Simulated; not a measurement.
# Se4I4As4, r2SCAN: a self-consistent calculation at fixed positions

Program: an electronic-structure code (development build), plane waves with its own PAW datasets. The cell is a slab in vacuum. It was generated, and needn't be a real material.

## Input

Lengths are in Å, energies in eV and positions fractional. Keys for the starting density, mixing and convergence are left out.

```yaml
crystal:
  lattice:
    - [4.222474, 0.0, 0.0]
    - [0.113443, 8.885605, 0.0]
    - [0.0, 0.0, 25.53339629]
  atoms:
    - { symbol: Se, position: [0.065403, 0.902158, 0.32919572] }
    - { symbol: Se, position: [0.565829, 0.61705, 0.3859337] }
    - { symbol: Se, position: [0.006321, 0.162883, 0.57417875] }
    - { symbol: Se, position: [0.454493, 0.456773, 0.52951339] }
    - { symbol: I, position: [0.498573, 0.790563, 0.61965943] }
    - { symbol: I, position: [0.960871, 0.832632, 0.49972189] }
    - { symbol: I, position: [0.534192, 0.361115, 0.68005272] }
    - { symbol: I, position: [0.051324, 0.27919, 0.42375353] }
    - { symbol: As, position: [0.136048, 0.650153, 0.31994728] }
    - { symbol: As, position: [0.626369, 0.874276, 0.40561982] }
    - { symbol: As, position: [0.89136, 0.424655, 0.59520196] }
    - { symbol: As, position: [0.364755, 0.183616, 0.50843132] }
kpoints:
  mp_grid: { grid: [4, 2, 1], shift: [0.0, 0.5, 0.0] }
magnetization:
  spin_polarized: false
scf:
  occupations: { method: fermi_dirac }
hamiltonian:
  pseudopotentials: { kind: paw }
  xc: r2scan
basis:
  ecutwfc: 500
```

## Result

- Free energy: -71482.5968 eV per cell, -5956.8831 eV per atom (its zero depends on the PAW datasets)
- Energy extrapolated to zero smearing: -71482.5191 eV per cell
- Valence electrons: 192
- k-points at the start of the run: 4
- Spin: not polarised

Electrons near each atom are the smooth valence density's integral over a sphere (radii in Å: Se 1.40, I 1.40, As 1.40). The spheres may overlap, only waves up to 11 Å⁻¹ are summed, and the values aren't ionic charges.

| Atom | Electrons |
|---|---|
| Se 1 | 15.01 |
| Se 2 | 14.97 |
| Se 3 | 15.10 |
| Se 4 | 14.93 |
| I 5 | 14.96 |
| I 6 | 14.96 |
| I 7 | 15.03 |
| I 8 | 15.07 |
| As 9 | 13.91 |
| As 10 | 13.76 |
| As 11 | 13.81 |
| As 12 | 13.97 |

Long-wave Fourier components of the smooth valence density, as the integral over the cell of the density times exp(-iG·r), in electrons:

| h k l | d, Å | Re | Im |
|---|---|---|---|
| 0 0 1 | 25.533 | -147 | -7.89 |
| 0 0 2 | 12.767 | 49.9 | 4.38 |
| 0 1 0 | 8.886 | -11.9 | 5.41 |
| 0 0 3 | 8.511 | 21.1 | 9.58 |
| 0 1 1 | 8.392 | 40.2 | -9.80 |
| 0 1 -1 | 8.392 | -28.3 | 15.4 |
| 0 1 2 | 7.293 | -29.7 | -6.39 |
| 0 1 -2 | 7.293 | 40.7 | -32.9 |
| 0 0 4 | 6.383 | -29.9 | -21.8 |
| 0 1 3 | 6.146 | -3.22 | 25.3 |
| 0 1 -3 | 6.146 | -18.6 | 33.2 |
| 0 1 4 | 5.184 | 21.2 | -24.1 |
| 0 1 -4 | 5.184 | -6.12 | -19.2 |
| 0 0 5 | 5.107 | 4.12 | 22.3 |

This state isn't known to be the ground state.
